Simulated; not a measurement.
# Pr2O6B2, PBE: a self-consistent calculation at fixed positions

Program: an electronic-structure code (development build), plane waves with its own PAW datasets. The cell is a known structure type with other elements put in, then strained and with its atoms displaced. It was generated, and needn't be a real material.

## Input

Lengths are in Å, energies in eV and positions fractional. Keys for the starting density, mixing and convergence are left out.

```yaml
crystal:
  lattice:
    - [2.557214, 4.777057, -0.091864]
    - [-2.204955, 4.57368, -0.083887]
    - [-2.331145, 1.345205, 5.545768]
  atoms:
    - { symbol: Pr, position: [0.00024, 0.00538, 0.992586] }
    - { symbol: Pr, position: [0.508885, 0.993844, 0.499356] }
    - { symbol: O, position: [0.001904, 0.752684, 0.749963] }
    - { symbol: O, position: [0.284002, 0.19383, 0.761848] }
    - { symbol: O, position: [0.517242, 0.502513, 0.740959] }
    - { symbol: O, position: [0.005558, 0.230199, 0.263876] }
    - { symbol: O, position: [0.736693, 0.816125, 0.224441] }
    - { symbol: O, position: [0.480228, 0.498072, 0.244169] }
    - { symbol: B, position: [0.240383, 0.484694, 0.753336] }
    - { symbol: B, position: [0.737817, 0.526395, 0.245378] }
kpoints:
  mp_grid: { grid: [4, 5, 3], shift: [0.0, 0.5, 0.5] }
magnetization:
  spin_polarized: false
scf:
  occupations: { method: fermi_dirac }
  lower_state_search: "off"
hamiltonian:
  pseudopotentials: { kind: paw }
  xc: pbe
basis:
  ecutwfc: 420
```

## Result

- Free energy: -17596.7213 eV per cell, -1759.6721 eV per atom (its zero depends on the PAW datasets)
- Energy extrapolated to zero smearing: -17596.2429 eV per cell
- Valence electrons: 68
- k-points at the start of the run: 31
- Spin: not polarised

Electrons near each atom are the smooth valence density's integral over a sphere (radii in Å: Pr 1.40, O 0.95, B 1.15). The spheres may overlap, only waves up to 11 Å⁻¹ are summed, and the values aren't ionic charges.

| Atom | Electrons |
|---|---|
| Pr 1 | 10.57 |
| Pr 2 | 10.57 |
| O 3 | 6.10 |
| O 4 | 5.95 |
| O 5 | 5.77 |
| O 6 | 5.96 |
| O 7 | 5.86 |
| O 8 | 5.81 |
| B 9 | 5.91 |
| B 10 | 5.11 |

Long-wave Fourier components of the smooth valence density, as its integral over the cell times exp(-iG·r), in electrons:

| h k l | d, Å | Re | Im |
|---|---|---|---|
| 0 0 1 | 5.568 | 0.81 | 0.50 |
| 1 1 0 | 4.535 | 0.51 | 0.92 |
| 1 0 0 | 4.215 | -1.55 | 0.20 |
| 1 1 1 | 4.005 | 4.26 | 0.01 |
| 0 1 1 | 3.969 | -0.09 | -0.27 |
| 1 0 -1 | 3.908 | 2.66 | 0.06 |
| 0 1 0 | 3.706 | 5.86 | 0.07 |
| 1 1 -1 | 3.172 | 19.5 | 0.65 |
| 1 0 1 | 2.993 | 20.9 | -0.09 |
| 0 1 2 | 2.903 | 20.7 | 1.27 |
| 0 0 2 | 2.784 | -17.6 | -0.27 |
| 2 1 0 | 2.702 | 3.04 | -0.30 |
| 1 0 -2 | 2.680 | -0.96 | -1.26 |
| 1 1 2 | 2.667 | 0.50 | -0.63 |

This state isn't known to be the ground state.
